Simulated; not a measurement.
# Sr2Se2O6, BLYP: a self-consistent calculation at fixed positions

Program: an electronic-structure code (development build), plane waves with its own PAW datasets. The cell is a slab in vacuum. It was generated, and needn't be a real material.

## Input

Lengths are in Å, energies in eV and positions fractional. Keys for the starting density, mixing and convergence are left out.

```yaml
crystal:
  lattice:
    - [4.523096, 0.0, 0.0]
    - [-1.982919, 6.322016, 0.0]
    - [0.0, 0.0, 21.1612793]
  atoms:
    - { symbol: Sr, position: [0.345941, 0.705516, 0.46788481] }
    - { symbol: Sr, position: [0.639464, 0.310348, 0.59832296] }
    - { symbol: Se, position: [0.085802, 0.151817, 0.46327446] }
    - { symbol: Se, position: [0.895698, 0.864382, 0.59811999] }
    - { symbol: O, position: [0.672142, 0.116061, 0.46247077] }
    - { symbol: O, position: [0.338255, 0.909109, 0.59493737] }
    - { symbol: O, position: [0.168333, 0.324508, 0.52910403] }
    - { symbol: O, position: [0.81426, 0.656156, 0.40167704] }
    - { symbol: O, position: [0.824841, 0.685271, 0.53493977] }
    - { symbol: O, position: [0.204296, 0.333368, 0.40953682] }
kpoints:
  mp_grid: { grid: [4, 3, 1], shift: [0.5, 0.0, 0.0] }
magnetization:
  spin_polarized: false
scf:
  occupations: { method: fermi_dirac }
  lower_state_search: "off"
hamiltonian:
  pseudopotentials: { kind: paw }
  xc: blyp
efield:
  axis: 3
  dipole_correction: true
  amplitude: -0.095
basis:
  ecutwfc: 420
```

## Result

- Free energy: -21486.3481 eV per cell, -2148.6348 eV per atom (its zero depends on the PAW datasets)
- Energy extrapolated to zero smearing: -21486.1670 eV per cell
- Valence electrons: 88
- k-points at the start of the run: 6
- Spin: not polarised

Electrons near each atom are the smooth valence density's integral over a sphere (radii in Å: Sr 1.40, Se 1.40, O 0.95). The spheres may overlap, only waves up to 11 Å⁻¹ are summed, and the values aren't ionic charges.

| Atom | Electrons |
|---|---|
| Sr 1 | 7.98 |
| Sr 2 | 7.95 |
| Se 3 | 16.52 |
| Se 4 | 15.43 |
| O 5 | 5.60 |
| O 6 | 5.55 |
| O 7 | 5.71 |
| O 8 | 5.25 |
| O 9 | 5.67 |
| O 10 | 5.72 |

Long-wave Fourier components of the smooth valence density, as its integral over the cell times exp(-iG·r), in electrons:

| h k l | d, Å | Re | Im |
|---|---|---|---|
| 0 0 1 | 21.161 | -78.2 | 6.74 |
| 0 0 2 | 10.581 | 52.9 | -9.15 |
| 0 0 3 | 7.054 | -21.9 | 5.39 |
| 0 1 0 | 6.322 | 10.8 | -1.14 |
| 0 1 1 | 6.058 | -15.7 | 8.88 |
| 0 1 -1 | 6.058 | -3.40 | -4.26 |
| 0 1 2 | 5.427 | 16.8 | -14.7 |
| 0 1 -2 | 5.427 | -4.46 | 4.38 |
| 0 0 4 | 5.290 | -4.18 | 3.11 |
| 0 1 3 | 4.708 | -14.5 | 15.2 |
| 0 1 -3 | 4.708 | 10.5 | 1.17 |
| 1 0 0 | 4.316 | 16.5 | 1.01 |
| 0 0 5 | 4.232 | 18.3 | -12.8 |
| 1 0 1 | 4.229 | -21.2 | 0.32 |

This state isn't known to be the ground state.
